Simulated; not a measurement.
# Ba2Fe4S6, PBE: a self-consistent calculation at fixed positions

Program: an electronic-structure code (development build), plane waves with its own PAW datasets. The cell is strained, with displaced atoms. It was generated, and needn't be a real material.

## Input

Lengths are in Å, energies in eV and positions fractional. Keys for the starting density, mixing and convergence are left out.

```yaml
crystal:
  lattice:
    - [4.437847, 5.68618, -0.061214]
    - [4.523692, -5.753389, 0.114137]
    - [-0.03185, 0.082619, -5.189003]
  atoms:
    - { symbol: Ba, position: [0.688945, 0.311558, 0.751784] }
    - { symbol: Ba, position: [0.322793, 0.673873, 0.240887] }
    - { symbol: Fe, position: [0.849538, 0.839504, 0.000939] }
    - { symbol: Fe, position: [0.143085, 0.149133, 0.494757] }
    - { symbol: Fe, position: [0.14764, 0.138417, 0.972157] }
    - { symbol: Fe, position: [0.85816, 0.873431, 0.495665] }
    - { symbol: S, position: [0.585176, 0.817446, 0.773559] }
    - { symbol: S, position: [0.419457, 0.164282, 0.239885] }
    - { symbol: S, position: [0.827548, 0.579952, 0.250638] }
    - { symbol: S, position: [0.177744, 0.420586, 0.759731] }
    - { symbol: S, position: [0.106112, 0.870678, 0.735831] }
    - { symbol: S, position: [0.859067, 0.106699, 0.260874] }
kpoints:
  mp_grid: { grid: [3, 3, 4], shift: [0.5, 0.5, 0.5] }
magnetization:
  spin_polarized: false
scf:
  occupations: { method: fermi_dirac }
  lower_state_search: "off"
hamiltonian:
  pseudopotentials: { kind: paw }
  xc: pbe
basis:
  ecutwfc: 420
```

## Result

- Free energy: -35243.2434 eV per cell, -2936.9370 eV per atom (its zero depends on the PAW datasets)
- Energy extrapolated to zero smearing: -35243.0535 eV per cell
- Valence electrons: 120
- k-points at the start of the run: 18
- Spin: not polarised

Electrons near each atom are the smooth valence density's integral over a sphere (radii in Å: Ba 1.40, Fe 1.40, S 1.32). The spheres may overlap, only waves up to 11 Å⁻¹ are summed, and the values aren't ionic charges.

| Atom | Electrons |
|---|---|
| Ba 1 | 7.31 |
| Ba 2 | 7.31 |
| Fe 3 | 16.00 |
| Fe 4 | 15.82 |
| Fe 5 | 15.79 |
| Fe 6 | 16.10 |
| S 7 | 5.34 |
| S 8 | 5.28 |
| S 9 | 5.29 |
| S 10 | 5.31 |
| S 11 | 5.54 |
| S 12 | 5.50 |

Long-wave Fourier components of the smooth valence density, as its integral over the cell times exp(-iG·r), in electrons:

| h k l | d, Å | Re | Im |
|---|---|---|---|
| 0 1 0 | 7.104 | 33.5 | 0.37 |
| 1 0 0 | 7.003 | 32.9 | 1.17 |
| 1 -1 0 | 5.717 | 49.4 | 0.93 |
| 0 0 1 | 5.187 | 0.78 | 1.47 |
| 1 1 0 | 4.480 | -7.63 | 1.15 |
| 0 1 -1 | 4.247 | -5.27 | 2.20 |
| 1 0 1 | 4.188 | -1.62 | 1.85 |
| 1 0 -1 | 4.149 | -2.88 | -1.66 |
| 0 1 1 | 4.133 | 0.97 | 3.38 |
| 1 -1 1 | 3.902 | -0.31 | -0.77 |
| 1 -1 -1 | 3.783 | -0.38 | -4.14 |
| 0 2 0 | 3.552 | -16.6 | -1.36 |
| 1 -2 0 | 3.526 | 37.7 | -1.30 |
| 2 0 0 | 3.502 | -18.8 | 0.41 |

This state isn't known to be the ground state.
